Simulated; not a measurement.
# Lu2B2Al, a composed functional: a self-consistent calculation at fixed positions

Program: an electronic-structure code (development build), plane waves with its own PAW datasets. The cell is a known structure type with other elements put in, then strained and with its atoms displaced. It was generated, and needn't be a real material.

## Input

Lengths are in Å, energies in eV and positions fractional. Keys for the starting density, mixing and convergence are left out.

```yaml
crystal:
  lattice:
    - [0.009535, -0.051879, 3.606426]
    - [3.899994, -2.612776, 1.849949]
    - [3.911006, 2.643317, -1.829893]
  atoms:
    - { symbol: Lu, position: [0.516087, 0.700021, 0.746061] }
    - { symbol: Lu, position: [0.591123, 0.274997, 0.312785] }
    - { symbol: B, position: [0.788313, 0.700096, 0.307864] }
    - { symbol: B, position: [0.281612, 0.275425, 0.712303] }
    - { symbol: Al, position: [0.02963, 0.961524, 0.970531] }
kpoints:
  mp_grid: { grid: [6, 4, 4], shift: [0.0, 0.0, 0.5] }
magnetization:
  spin_polarized: false
scf:
  occupations: { method: fermi_dirac }
  lower_state_search: "off"
hamiltonian:
  pseudopotentials: { kind: paw }
  xc: { exchange: slater, correlation: pbe }
basis:
  ecutwfc: 420
```

## Result

- Free energy: -29612.9810 eV per cell, -5922.5962 eV per atom (its zero depends on the PAW datasets)
- Energy extrapolated to zero smearing: -29612.9333 eV per cell
- Valence electrons: 59
- k-points at the start of the run: 48
- Spin: not polarised

Electrons near each atom are the smooth valence density's integral over a sphere (radii in Å: Lu 1.40, B 1.15, Al 1.40). The spheres may overlap, only waves up to 11 Å⁻¹ are summed, and the values aren't ionic charges.

| Atom | Electrons |
|---|---|
| Lu 1 | 23.22 |
| Lu 2 | 23.14 |
| B 3 | 2.60 |
| B 4 | 2.64 |
| Al 5 | 2.54 |

Long-wave Fourier components of the smooth valence density, as its integral over the cell times exp(-iG·r), in electrons:

| h k l | d, Å | Re | Im |
|---|---|---|---|
| 0 0 1 | 4.346 | -8.21 | 1.97 |
| 0 1 0 | 4.314 | -9.10 | -0.43 |
| 0 1 1 | 3.905 | -30.5 | 4.37 |
| 1 1 0 | 3.280 | 13.6 | -3.69 |
| 1 0 -1 | 3.267 | -3.25 | 0.28 |
| 1 1 -1 | 3.004 | -31.3 | 2.26 |
| 1 0 0 | 2.925 | -30.6 | 10.8 |
| 0 1 -1 | 2.601 | 28.6 | 7.92 |
| 1 0 -2 | 2.381 | 29.7 | 0.81 |
| 1 2 0 | 2.381 | 22.7 | -3.97 |
| 1 1 1 | 2.351 | 20.5 | -9.63 |
| 0 1 2 | 2.336 | 16.4 | -4.97 |
| 1 -1 -1 | 2.331 | 27.3 | -6.45 |
| 0 2 1 | 2.321 | 17.8 | -0.51 |

This state isn't known to be the ground state.
